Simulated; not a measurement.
# Ni3In3Tb3, a composed functional +U: a self-consistent calculation at fixed positions

Program: an electronic-structure code (development build), plane waves with its own PAW datasets. The cell is a known structure type with other elements put in, at an estimated volume. It was generated, and needn't be a real material.

## Input

Lengths are in Å, energies in eV and positions fractional. Keys for the starting density, mixing and convergence are left out.

```yaml
crystal:
  lattice:
    - [7.316794, 0.0, 0.0]
    - [-3.658397, 6.336534, 0.0]
    - [0.0, 0.0, 4.215476]
  symmetry: { detect: false, time_reversal: true }
  atoms:
    - { symbol: Ni, position: [0.0, 0.0, 0.5] }
    - { symbol: In, position: [0.2458, 0.0, 0.0] }
    - { symbol: In, position: [0.7542, 0.7542, 0.0] }
    - { symbol: In, position: [0.0, 0.2458, 0.0] }
    - { symbol: Ni, position: [0.3333, 0.6667, 0.0] }
    - { symbol: Ni, position: [0.6667, 0.3333, 0.0] }
    - { symbol: Tb, position: [0.5489, 0.0, 0.5] }
    - { symbol: Tb, position: [0.4511, 0.4511, 0.5] }
    - { symbol: Tb, position: [0.0, 0.5489, 0.5] }
kpoints:
  mp_grid: { grid: [3, 3, 4], shift: [0.0, 0.0, 0.5] }
magnetization:
  spin_polarized: false
scf:
  occupations: { method: fermi_dirac }
hamiltonian:
  pseudopotentials: { kind: paw }
  xc: { exchange: { pbe: 0.43, slater: 0.57 }, correlation: lda }
  hubbard:
    projectors: all-electron-ortho-atomic
    sites:
      - { species: Ni, l: d, u_eff: 4.79 }
      - { species: Tb, l: f, u_eff: 5.24 }
basis:
  ecutwfc: 420
```

## Result

- Free energy: -63615.2503 eV per cell, -7068.3611 eV per atom (its zero depends on the PAW datasets)
- Energy extrapolated to zero smearing: -63615.0159 eV per cell
- Valence electrons: 150
- k-points at the start of the run: 18
- Spin: not polarised

Electrons near each atom are the smooth valence density's integral over a sphere (radii in Å: Ni 1.38, In 1.40, Tb 1.40). The spheres may overlap, only waves up to 11 Å⁻¹ are summed, and the values aren't ionic charges.

| Atom | Electrons |
|---|---|
| Ni 1 | 17.55 |
| In 2 | 11.55 |
| In 3 | 11.55 |
| In 4 | 11.55 |
| Ni 5 | 17.64 |
| Ni 6 | 17.64 |
| Tb 7 | 16.75 |
| Tb 8 | 16.75 |
| Tb 9 | 16.75 |

Eigenvalues of the Hubbard occupation matrices (for one spin):

- Ni 1 3d: 0.89 0.89 0.93 0.93 0.93
- Ni 5 3d: 0.88 0.91 0.92 0.92 0.92
- Ni 6 3d: 0.88 0.91 0.92 0.92 0.92
- Tb 7 4f: 0.01 0.01 0.18 1.00 1.00 1.00 1.00
- Tb 8 4f: 0.01 0.01 0.18 1.00 1.00 1.00 1.00
- Tb 9 4f: 0.01 0.01 0.18 1.00 1.00 1.00 1.00

Long-wave Fourier components of the smooth valence density, as its integral over the cell times exp(-iG·r), in electrons:

| h k l | d, Å | Re | Im |
|---|---|---|---|
| 0 1 0 | 6.337 | -3.10 | 0.00 |
| 1 0 0 | 6.337 | -3.10 | 0.00 |
| 1 -1 0 | 6.337 | -3.11 | 0.00 |
| 0 0 1 | 4.215 | 1.75 | 0.00 |
| 1 1 0 | 3.658 | 22.0 | -1.65 |
| 1 -2 0 | 3.658 | 22.0 | -1.65 |
| 2 -1 0 | 3.658 | 22.0 | 1.65 |
| 0 1 1 | 3.510 | -8.76 | 0.00 |
| 0 1 -1 | 3.510 | -8.78 | 0.00 |
| 1 0 1 | 3.510 | -8.76 | 0.00 |
| 1 0 -1 | 3.510 | -8.77 | 0.00 |
| 1 -1 1 | 3.510 | -8.79 | 0.00 |
| 1 -1 -1 | 3.510 | -8.79 | 0.00 |
| 0 2 0 | 3.168 | 23.8 | 0.00 |

This state isn't known to be the ground state.
